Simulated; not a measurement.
# K3CAs4Ni2, r2SCAN: a self-consistent calculation at fixed positions

Program: an electronic-structure code (development build), plane waves with its own PAW datasets. The cell is a crystal's, with a point defect. It was generated, and needn't be a real material.

## Input

Lengths are in Å, energies in eV and positions fractional. Keys for the starting density, mixing and convergence are left out.

```yaml
crystal:
  lattice:
    - [6.381301, -0.089891, 0.028876]
    - [3.284991, -6.619086, 0.014737]
    - [-0.025111, 0.000248, -5.573506]
  atoms:
    - { symbol: K, position: [0.422521, 0.18302, 0.750979] }
    - { symbol: C, position: [0.574832, 0.819558, 0.256479] }
    - { symbol: K, position: [0.731211, 0.441291, 0.73499] }
    - { symbol: K, position: [0.216285, 0.598479, 0.217485] }
    - { symbol: As, position: [0.270803, 0.795278, 0.770795] }
    - { symbol: As, position: [0.696955, 0.217023, 0.229372] }
    - { symbol: As, position: [0.091329, 0.204866, 0.251799] }
    - { symbol: As, position: [0.913479, 0.770973, 0.717798] }
    - { symbol: Ni, position: [0.989303, 0.000424, 0.007242] }
    - { symbol: Ni, position: [0.988543, 0.010368, 0.527624] }
kpoints:
  mp_grid: { grid: [3, 3, 3], shift: [0.0, 0.5, 0.5] }
magnetization:
  spin_polarized: false
scf:
  occupations: { method: methfessel_paxton, width: 0.0443 }
  lower_state_search: "off"
hamiltonian:
  pseudopotentials: { kind: paw }
  xc: r2scan
basis:
  ecutwfc: 500
```

## Result

- Free energy: -36023.6578 eV per cell, -3602.3658 eV per atom (its zero depends on the PAW datasets)
- Energy extrapolated to zero smearing: -36023.6569 eV per cell
- Valence electrons: 127
- k-points at the start of the run: 14
- Spin: not polarised

Electrons near each atom are the smooth valence density's integral over a sphere (radii in Å: K 1.40, C 1.06, As 1.40, Ni 1.38). The spheres may overlap, only waves up to 11 Å⁻¹ are summed, and the values aren't ionic charges.

| Atom | Electrons |
|---|---|
| K 1 | 7.85 |
| C 2 | 2.91 |
| K 3 | 7.91 |
| K 4 | 7.92 |
| As 5 | 14.39 |
| As 6 | 14.23 |
| As 7 | 14.08 |
| As 8 | 14.14 |
| Ni 9 | 18.05 |
| Ni 10 | 17.92 |

Long-wave Fourier components of the smooth valence density, as its integral over the cell times exp(-iG·r), in electrons:

| h k l | d, Å | Re | Im |
|---|---|---|---|
| 0 1 0 | 6.572 | 37.2 | -2.99 |
| 1 1 0 | 5.804 | 45.4 | 4.72 |
| 1 0 0 | 5.676 | 40.5 | -0.31 |
| 0 0 1 | 5.573 | 1.56 | 5.74 |
| 0 1 1 | 4.251 | -31.7 | 1.12 |
| 0 1 -1 | 4.250 | 32.0 | -2.12 |
| 1 1 -1 | 4.037 | 9.77 | 1.54 |
| 1 1 1 | 4.004 | -1.40 | 0.06 |
| 1 0 -1 | 3.993 | -4.42 | -2.51 |
| 1 0 1 | 3.961 | 0.00 | -3.78 |
| 1 2 0 | 3.660 | 14.9 | 1.34 |
| 1 -1 0 | 3.565 | 17.1 | -6.36 |
| 0 2 0 | 3.286 | -8.98 | -7.30 |
| 2 1 0 | 3.190 | 14.8 | 1.46 |

This state isn't known to be the ground state.
